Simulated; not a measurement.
# InKCs2F6, PBE: a self-consistent calculation at fixed positions

Program: an electronic-structure code (development build), plane waves with its own PAW datasets. The cell is a known structure type with other elements put in, then strained and with its atoms displaced. It was generated, and needn't be a real material.

## Input

Lengths are in Å, energies in eV and positions fractional. Keys for the starting density, mixing and convergence are left out.

```yaml
crystal:
  lattice:
    - [-0.304173, 4.514998, 4.43169]
    - [4.3374, -0.229896, 4.357413]
    - [4.175165, 4.278486, -0.067661]
  atoms:
    - { symbol: In, position: [6.5e-05, 0.994405, 0.001056] }
    - { symbol: K, position: [0.504604, 0.51653, 0.477662] }
    - { symbol: Cs, position: [0.241334, 0.2409, 0.256622] }
    - { symbol: Cs, position: [0.730675, 0.7674, 0.749176] }
    - { symbol: F, position: [0.212721, 0.20607, 0.79336] }
    - { symbol: F, position: [0.81069, 0.778747, 0.192887] }
    - { symbol: F, position: [0.801857, 0.203713, 0.208922] }
    - { symbol: F, position: [0.219206, 0.790321, 0.784035] }
    - { symbol: F, position: [0.223443, 0.775097, 0.224688] }
    - { symbol: F, position: [0.787225, 0.216753, 0.774177] }
kpoints:
  mp_grid: { grid: [4, 4, 4], shift: [0.0, 0.5, 0.0] }
magnetization:
  spin_polarized: false
scf:
  occupations: { method: fermi_dirac }
  lower_state_search: "off"
hamiltonian:
  pseudopotentials: { kind: paw }
  xc: pbe
basis:
  ecutwfc: 420
```

## Result

- Free energy: -23334.6555 eV per cell, -2333.4655 eV per atom (its zero depends on the PAW datasets)
- Energy extrapolated to zero smearing: -23334.6555 eV per cell
- Valence electrons: 82
- k-points at the start of the run: 32
- Spin: not polarised

Electrons near each atom are the smooth valence density's integral over a sphere (radii in Å: In 1.40, K 1.40, Cs 1.40, F 0.96). The spheres may overlap, only waves up to 11 Å⁻¹ are summed, and the values aren't ionic charges.

| Atom | Electrons |
|---|---|
| In 1 | 13.27 |
| K 2 | 7.92 |
| Cs 3 | 6.71 |
| Cs 4 | 6.71 |
| F 5 | 6.80 |
| F 6 | 6.85 |
| F 7 | 6.82 |
| F 8 | 6.81 |
| F 9 | 6.76 |
| F 10 | 6.76 |

Long-wave Fourier components of the smooth valence density, as its integral over the cell times exp(-iG·r), in electrons:

| h k l | d, Å | Re | Im |
|---|---|---|---|
| 1 0 0 | 5.370 | 12.9 | -0.48 |
| 0 1 0 | 5.250 | 13.2 | 1.32 |
| 0 0 1 | 5.005 | 12.1 | -0.76 |
| 1 1 1 | 4.902 | 11.1 | 0.16 |
| 1 0 1 | 4.493 | 19.3 | -0.66 |
| 1 1 0 | 4.427 | 20.3 | -1.62 |
| 0 1 1 | 4.389 | 20.1 | 2.04 |
| 1 -1 0 | 3.317 | 11.4 | 1.02 |
| 1 0 -1 | 3.168 | 11.9 | 1.40 |
| 0 1 -1 | 3.155 | 10.4 | -1.33 |
| 2 1 1 | 3.152 | 10.6 | 0.87 |
| 1 2 1 | 3.068 | 10.4 | -0.26 |
| 1 1 2 | 2.988 | 9.17 | 1.77 |
| 2 0 1 | 2.789 | 3.33 | -0.66 |

This state isn't known to be the ground state.
